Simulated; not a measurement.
# GeLiAl, r2SCAN: a self-consistent calculation at fixed positions

Program: an electronic-structure code (development build), plane waves with its own PAW datasets. The cell is strained, with displaced atoms. It was generated, and needn't be a real material.

## Input

Lengths are in Å, energies in eV and positions fractional. Keys for the starting density, mixing and convergence are left out.

```yaml
crystal:
  lattice:
    - [-0.000878, 2.968366, 3.029238]
    - [3.049698, 0.011393, 3.016967]
    - [2.984084, 2.890481, 0.077007]
  atoms:
    - { symbol: Ge, position: [0.474456, 0.500568, 0.4989] }
    - { symbol: Li, position: [0.734822, 0.752199, 0.737851] }
    - { symbol: Al, position: [0.248257, 0.239019, 0.254266] }
kpoints:
  mp_grid: { grid: [5, 5, 5], shift: [0.5, 0.0, 0.0] }
magnetization:
  spin_polarized: false
scf:
  occupations: { method: cold, width: 0.2114 }
  lower_state_search: "off"
hamiltonian:
  pseudopotentials: { kind: paw }
  xc: r2scan
basis:
  ecutwfc: 500
```

## Result

- Free energy: -5049.4635 eV per cell, -1683.1545 eV per atom (its zero depends on the PAW datasets)
- Energy extrapolated to zero smearing: -5049.4636 eV per cell
- Valence electrons: 20
- k-points at the start of the run: 63
- Spin: not polarised

Electrons near each atom are the smooth valence density's integral over a sphere (radii in Å: Ge 1.40, Li 1.40, Al 1.40). The spheres may overlap, only waves up to 11 Å⁻¹ are summed, and the values aren't ionic charges.

| Atom | Electrons |
|---|---|
| Ge 1 | 13.27 |
| Li 2 | 2.95 |
| Al 3 | 2.11 |

Long-wave Fourier components of the smooth valence density, as the integral over the cell of the density times exp(-iG·r), in electrons:

| h k l | d, Å | Re | Im |
|---|---|---|---|
| 1 0 0 | 3.470 | -10.6 | -0.51 |
| 1 1 1 | 3.467 | -10.2 | -2.89 |
| 0 1 0 | 3.449 | -10.5 | 1.23 |
| 0 0 1 | 3.349 | -10.5 | 1.16 |
| 0 1 1 | 3.016 | 7.46 | -0.11 |
| 1 1 0 | 2.983 | 7.30 | 1.34 |
| 1 0 1 | 2.922 | 7.25 | 1.29 |
| 1 2 1 | 2.145 | 8.97 | 1.43 |
| 1 -1 0 | 2.123 | 8.94 | 1.41 |
| 2 1 1 | 2.120 | 8.59 | 2.79 |
| 1 0 -1 | 2.098 | 8.87 | 1.17 |
| 1 1 2 | 2.075 | 8.68 | 1.61 |
| 0 1 -1 | 2.056 | 8.76 | -0.23 |
| 0 2 1 | 1.829 | -6.57 | -1.59 |

This state isn't known to be the ground state.
